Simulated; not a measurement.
# MgBr2, r2SCAN: a self-consistent calculation at fixed positions

Program: an electronic-structure code (development build), plane waves with its own PAW datasets. The cell matches entry 9009107 of the Crystallography Open Database, at 1.017 times its volume per atom.

## Input

Lengths are in Å, energies in eV and positions fractional. Keys for the starting density, mixing and convergence are left out.

```yaml
crystal:
  lattice:
    - [3.831943, 0.0, 0.0]
    - [-1.915972, 3.318563, 0.0]
    - [0.0, 0.0, 6.296053]
  atoms:
    - { symbol: Mg, position: [0.0, 0.0, 0.0] }
    - { symbol: Br, position: [0.33333, 0.66667, 0.25] }
    - { symbol: Br, position: [0.66667, 0.33333, 0.75] }
kpoints:
  mp_grid: { grid: [5, 5, 3], shift: [0.0, 0.0, 0.5] }
magnetization:
  spin_polarized: false
scf:
  occupations: { method: fermi_dirac, width: 0.0158 }
  lower_state_search: "off"
hamiltonian:
  pseudopotentials: { kind: paw }
  xc: r2scan
basis:
  ecutwfc: 500
```

## Result

- Free energy: -7517.2222 eV per cell, -2505.7407 eV per atom (its zero depends on the PAW datasets)
- Energy extrapolated to zero smearing: -7517.2222 eV per cell
- Valence electrons: 24
- k-points at the start of the run: 12
- Spin: not polarised

Electrons near each atom are the smooth valence density's integral over a sphere (radii in Å: Mg 1.40, Br 1.40). The spheres may overlap, only waves up to 11 Å⁻¹ are summed, and the values aren't ionic charges.

| Atom | Electrons |
|---|---|
| Mg 1 | 8.80 |
| Br 2 | 6.15 |
| Br 3 | 6.15 |

Long-wave Fourier components of the smooth valence density, as its integral over the cell times exp(-iG·r), in electrons:

| h k l | d, Å | Re | Im |
|---|---|---|---|
| 0 0 1 | 6.296 | 8.83 | 0.00 |
| 1 0 0 | 3.319 | 3.88 | 0.00 |
| 1 -1 0 | 3.319 | 3.88 | 0.00 |
| 0 1 0 | 3.319 | 3.88 | 0.00 |
| 0 0 2 | 3.148 | 0.90 | 0.00 |
| 1 0 1 | 2.936 | 2.12 | 0.00 |
| 1 0 -1 | 2.936 | 11.7 | 0.00 |
| 1 -1 1 | 2.936 | 11.7 | 0.00 |
| 1 -1 -1 | 2.936 | 2.12 | 0.00 |
| 0 1 1 | 2.936 | 11.7 | 0.00 |
| 0 1 -1 | 2.936 | 2.12 | 0.00 |
| 1 0 2 | 2.284 | 7.50 | 0.00 |
| 1 0 -2 | 2.284 | 7.71 | 0.00 |
| 1 -1 2 | 2.284 | 7.71 | 0.00 |

This state isn't known to be the ground state.
